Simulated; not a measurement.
# Ir4Mo4, r2SCAN with spin-orbit coupling: a self-consistent calculation at fixed positions

Program: an electronic-structure code (development build), plane waves with its own PAW datasets. The cell is strained, with displaced atoms. It was generated, and needn't be a real material.

## Input

Lengths are in Å, energies in eV and positions fractional. Keys for the starting density, mixing and convergence are left out.

```yaml
crystal:
  lattice:
    - [4.497449, -0.028626, -0.042992]
    - [-0.035574, 5.416069, 0.067733]
    - [-0.046632, 0.059119, 4.784063]
  atoms:
    - { symbol: Ir, position: [0.267971, 0.197366, 0.649025] }
    - { symbol: Ir, position: [0.225259, 0.784004, 0.675812] }
    - { symbol: Ir, position: [0.680961, 0.21739, 0.359042] }
    - { symbol: Ir, position: [0.769113, 0.744628, 0.315828] }
    - { symbol: Mo, position: [0.255154, 0.970499, 0.175541] }
    - { symbol: Mo, position: [0.230973, 0.513656, 0.192982] }
    - { symbol: Mo, position: [0.754415, 0.970615, 0.824109] }
    - { symbol: Mo, position: [0.827609, 0.463127, 0.869836] }
kpoints:
  mp_grid: { grid: [4, 4, 4], shift: [0.0, 0.0, 0.0] }
magnetization:
  noncollinear: true
  spin_orbit: true
scf:
  occupations: { method: fermi_dirac }
hamiltonian:
  pseudopotentials: { kind: paw_fr }
  xc: r2scan
basis:
  ecutwfc: 500
```

## Result

- Free energy: -67541.1973 eV per cell, -8442.6497 eV per atom (its zero depends on the PAW datasets)
- Energy extrapolated to zero smearing: -67541.1051 eV per cell
- Valence electrons: 124
- k-points at the start of the run: 36
- Spin: spinor wavefunctions, with every site's spin moment under 0.01 μB

Electrons near each atom are the smooth valence density's integral over a sphere (radii in Å: Ir 1.40, Mo 1.40). The spheres may overlap, only waves up to 11 Å⁻¹ are summed, and the values aren't ionic charges.

| Atom | Electrons |
|---|---|
| Ir 1 | 16.72 |
| Ir 2 | 16.70 |
| Ir 3 | 16.50 |
| Ir 4 | 16.42 |
| Mo 5 | 13.27 |
| Mo 6 | 13.11 |
| Mo 7 | 13.16 |
| Mo 8 | 12.93 |

Long-wave Fourier components of the smooth valence density, as the integral over the cell of the density times exp(-iG·r), in electrons:

| h k l | d, Å | Re | Im |
|---|---|---|---|
| 0 1 0 | 5.415 | 10.0 | 3.32 |
| 0 0 1 | 4.782 | -7.17 | -2.14 |
| 1 0 0 | 4.497 | 2.76 | -2.26 |
| 0 1 1 | 3.629 | -3.06 | 10.2 |
| 0 1 -1 | 3.541 | -8.59 | -1.47 |
| 1 -1 0 | 3.481 | -7.96 | -11.2 |
| 1 1 0 | 3.438 | -4.50 | 4.91 |
| 1 0 -1 | 3.308 | -1.83 | -2.48 |
| 1 0 1 | 3.245 | 12.6 | 7.97 |
| 1 -1 -1 | 2.856 | -4.19 | 6.37 |
| 1 1 1 | 2.793 | 5.03 | -4.02 |
| 1 1 -1 | 2.790 | -7.37 | -5.18 |
| 1 -1 1 | 2.774 | -1.64 | 2.90 |
| 0 2 0 | 2.707 | -6.57 | 0.89 |

This state isn't known to be the ground state.
